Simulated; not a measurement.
# Ba2Zn2Se2O2, r2SCAN: a self-consistent calculation at fixed positions

Program: an electronic-structure code (development build), plane waves with its own PAW datasets. The cell is a known structure type with other elements put in, at an estimated volume. It was generated, and needn't be a real material.

## Input

Lengths are in Å, energies in eV and positions fractional. Keys for the starting density, mixing and convergence are left out.

```yaml
crystal:
  lattice:
    - [4.085518, 0.0, 0.0]
    - [2.042759, -6.627584, 0.0]
    - [0.0, 0.0, -6.308376]
  atoms:
    - { symbol: Ba, position: [0.39205, 0.2159, 0.75] }
    - { symbol: Ba, position: [0.60795, 0.7841, 0.25] }
    - { symbol: Zn, position: [0.09778, 0.80444, 0.75] }
    - { symbol: Zn, position: [0.90222, 0.19556, 0.25] }
    - { symbol: Se, position: [0.69394, 0.61212, 0.75] }
    - { symbol: Se, position: [0.30606, 0.38788, 0.25] }
    - { symbol: O, position: [0.0, 0.0, 0.0] }
    - { symbol: O, position: [0.0, 0.0, 0.5] }
kpoints:
  mp_grid: { grid: [5, 3, 3], shift: [0.5, 0.0, 0.0] }
magnetization:
  spin_polarized: false
scf:
  occupations: { method: methfessel_paxton, width: 0.0307 }
  lower_state_search: "off"
hamiltonian:
  pseudopotentials: { kind: paw }
  xc: r2scan
basis:
  ecutwfc: 500
```

## Result

- Free energy: -30684.2423 eV per cell, -3835.5303 eV per atom (its zero depends on the PAW datasets)
- Energy extrapolated to zero smearing: -30684.2423 eV per cell
- Valence electrons: 88
- k-points at the start of the run: 16
- Spin: not polarised

Electrons near each atom are the smooth valence density's integral over a sphere (radii in Å: Ba 1.40, Zn 1.40, Se 1.40, O 0.95). The spheres may overlap, only waves up to 11 Å⁻¹ are summed, and the values aren't ionic charges.

| Atom | Electrons |
|---|---|
| Ba 1 | 7.32 |
| Ba 2 | 7.32 |
| Zn 3 | 11.49 |
| Zn 4 | 11.49 |
| Se 5 | 15.20 |
| Se 6 | 15.20 |
| O 7 | 5.64 |
| O 8 | 5.64 |

Long-wave Fourier components of the smooth valence density, as its integral over the cell times exp(-iG·r), in electrons:

| h k l | d, Å | Re | Im |
|---|---|---|---|
| 0 1 0 | 6.628 | -0.28 | 0.00 |
| 0 1 1 | 4.569 | -24.7 | 0.00 |
| 0 1 -1 | 4.569 | 24.7 | 0.00 |
| 1 0 0 | 3.904 | 9.31 | 0.00 |
| 1 1 0 | 3.904 | 9.31 | 0.00 |
| 1 0 1 | 3.320 | -6.65 | 0.00 |
| 1 0 -1 | 3.320 | 6.65 | 0.00 |
| 1 1 1 | 3.320 | 6.65 | 0.00 |
| 1 1 -1 | 3.320 | -6.65 | 0.00 |
| 0 2 0 | 3.314 | -7.61 | 0.00 |
| 0 0 2 | 3.154 | -37.7 | 0.00 |
| 1 2 0 | 3.000 | 26.8 | 0.00 |
| 1 -1 0 | 3.000 | 26.8 | 0.00 |
| 0 2 1 | 2.934 | 13.6 | 0.00 |

This state isn't known to be the ground state.
